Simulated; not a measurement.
# O2Rb2Hg, PBE0: a self-consistent calculation at fixed positions

Program: an electronic-structure code (development build), plane waves with its own PAW datasets. The cell is strained, with displaced atoms. It was generated, and needn't be a real material.

## Input

Lengths are in Å, energies in eV and positions fractional. Keys for the starting density, mixing and convergence are left out.

```yaml
crystal:
  lattice:
    - [0.050816, 4.110733, 0.030482]
    - [4.018437, 0.050816, -0.041275]
    - [2.105533, 2.02841, -6.848716]
  atoms:
    - { symbol: O, position: [0.139964, 0.138296, 0.730524] }
    - { symbol: O, position: [0.879208, 0.85332, 0.273104] }
    - { symbol: Rb, position: [0.330797, 0.329572, 0.3245] }
    - { symbol: Rb, position: [0.683247, 0.656609, 0.683778] }
    - { symbol: Hg, position: [0.994036, 0.995648, 0.998053] }
kpoints:
  mp_grid: { grid: [3, 3, 2], shift: [0, 0, 0] }
magnetization:
  spin_polarized: false
scf:
  occupations: { method: gaussian, width: 0.0849 }
hamiltonian:
  pseudopotentials: { kind: paw }
  xc: pbe0
basis:
  ecutwfc: 420
```

## Result

The hybrid ran on the mesh above. Its free energy and density were then corrected to a 5×5×3 mesh, by adding the change that a PBE run showed between the two meshes.

- Free energy: -21487.2067 eV per cell, -4297.4413 eV per atom (its zero depends on the PAW datasets)
- Valence electrons: 50
- k-points at the start of the run: 10
- Spin: not polarised

Electrons near each atom are the smooth valence density's integral over a sphere (radii in Å: O 0.95, Rb 1.40, Hg 1.40). The spheres may overlap, only waves up to 11 Å⁻¹ are summed, and the values aren't ionic charges.

| Atom | Electrons |
|---|---|
| O 1 | 5.74 |
| O 2 | 5.70 |
| Rb 3 | 7.50 |
| Rb 4 | 7.50 |
| Hg 5 | 19.28 |

Long-wave Fourier components of the smooth valence density, as the integral over the cell of the density times exp(-iG·r), in electrons:

| h k l | d, Å | Re | Im |
|---|---|---|---|
| 0 0 1 | 6.842 | 9.93 | 0.38 |
| 1 0 0 | 3.953 | 17.2 | 0.36 |
| 1 0 1 | 3.919 | 14.7 | 0.75 |
| 0 1 1 | 3.876 | 16.0 | 0.59 |
| 0 1 0 | 3.833 | 15.6 | 0.33 |
| 0 0 2 | 3.421 | -2.26 | 0.88 |
| 1 0 -1 | 3.077 | 13.7 | 0.55 |
| 0 1 2 | 3.046 | 13.5 | 0.55 |
| 1 0 2 | 3.030 | 12.9 | 0.64 |
| 0 1 -1 | 2.984 | 12.8 | 0.47 |
| 1 1 1 | 2.909 | 28.9 | 0.33 |
| 1 -1 0 | 2.837 | 28.2 | -1.30 |
| 1 1 2 | 2.682 | 7.86 | 1.19 |
| 1 1 0 | 2.673 | 6.15 | 0.76 |

This state isn't known to be the ground state.
